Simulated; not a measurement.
# GdYbN4H8, PBE: a self-consistent calculation at fixed positions

Program: an electronic-structure code (development build), plane waves with its own PAW datasets. The cell is a crystal's, with a point defect. It was generated, and needn't be a real material.

## Input

Lengths are in Å, energies in eV and positions fractional. Keys for the starting density, mixing and convergence are left out.

```yaml
crystal:
  lattice:
    - [-0.000474, 5.32001, 0.026683]
    - [5.258242, -0.000474, 0.007527]
    - [2.621343, 2.633031, -5.266328]
  atoms:
    - { symbol: Gd, position: [0.016466, 0.006847, 0.990001] }
    - { symbol: Yb, position: [0.762408, 0.23726, 0.498975] }
    - { symbol: "N", position: [0.2432, 0.296176, 0.490599] }
    - { symbol: "N", position: [0.973479, 0.508712, 0.999519] }
    - { symbol: "N", position: [0.520211, 0.978135, 0.997879] }
    - { symbol: "N", position: [0.727863, 0.733838, 0.533731] }
    - { symbol: H, position: [0.331628, 0.43105, 0.390466] }
    - { symbol: H, position: [0.172726, 0.55088, 0.895318] }
    - { symbol: H, position: [0.327489, 0.144441, 0.347363] }
    - { symbol: H, position: [0.873465, 0.552636, 0.905573] }
    - { symbol: H, position: [0.435627, 0.122316, 0.124164] }
    - { symbol: H, position: [0.557719, 0.711654, 0.600291] }
    - { symbol: H, position: [0.44181, 0.798394, 0.123699] }
    - { symbol: H, position: [0.855849, 0.684853, 0.630981] }
kpoints:
  mp_grid: { grid: [4, 4, 4], shift: [0.0, 0.0, 0.5] }
magnetization:
  spin_polarized: false
scf:
  occupations: { method: fermi_dirac }
  lower_state_search: "off"
hamiltonian:
  pseudopotentials: { kind: paw }
  xc: pbe
basis:
  ecutwfc: 420
```

## Result

- Free energy: -24782.2908 eV per cell, -1770.1636 eV per atom (its zero depends on the PAW datasets)
- Energy extrapolated to zero smearing: -24781.7812 eV per cell
- Valence electrons: 70
- k-points at the start of the run: 32
- Spin: not polarised

Electrons near each atom are the smooth valence density's integral over a sphere (radii in Å: Gd 1.40, Yb 1.40, N 1.02, H 0.66). The spheres may overlap, only waves up to 11 Å⁻¹ are summed, and the values aren't ionic charges.

| Atom | Electrons |
|---|---|
| Gd 1 | 15.79 |
| Yb 2 | 21.98 |
| N 3 | 5.27 |
| N 4 | 5.42 |
| N 5 | 5.14 |
| N 6 | 5.40 |
| H 7 | 1.73 |
| H 8 | 1.08 |
| H 9 | 0.60 |
| H 10 | 1.17 |
| H 11 | 0.66 |
| H 12 | 1.45 |
| H 13 | 1.20 |
| H 14 | 0.88 |

Long-wave Fourier components of the smooth valence density, as its integral over the cell times exp(-iG·r), in electrons:

| h k l | d, Å | Re | Im |
|---|---|---|---|
| 0 0 1 | 5.283 | -5.86 | 1.19 |
| 1 0 0 | 4.771 | 13.6 | 18.8 |
| 1 0 1 | 4.732 | 10.4 | -17.6 |
| 0 1 0 | 4.713 | 12.5 | -18.5 |
| 0 1 1 | 4.702 | 11.0 | 19.5 |
| 1 -1 0 | 3.740 | -5.67 | 3.28 |
| 1 1 1 | 3.739 | -6.10 | -2.43 |
| 1 1 0 | 3.065 | 10.7 | -1.98 |
| 1 -1 -1 | 3.060 | 11.4 | -5.85 |
| 1 -1 1 | 3.045 | 11.2 | -3.43 |
| 1 1 2 | 3.039 | 11.6 | 0.64 |
| 1 0 -1 | 2.950 | 12.0 | -18.3 |
| 0 1 -1 | 2.930 | 12.7 | 17.0 |
| 1 0 2 | 2.923 | 14.3 | 18.8 |

This state isn't known to be the ground state.
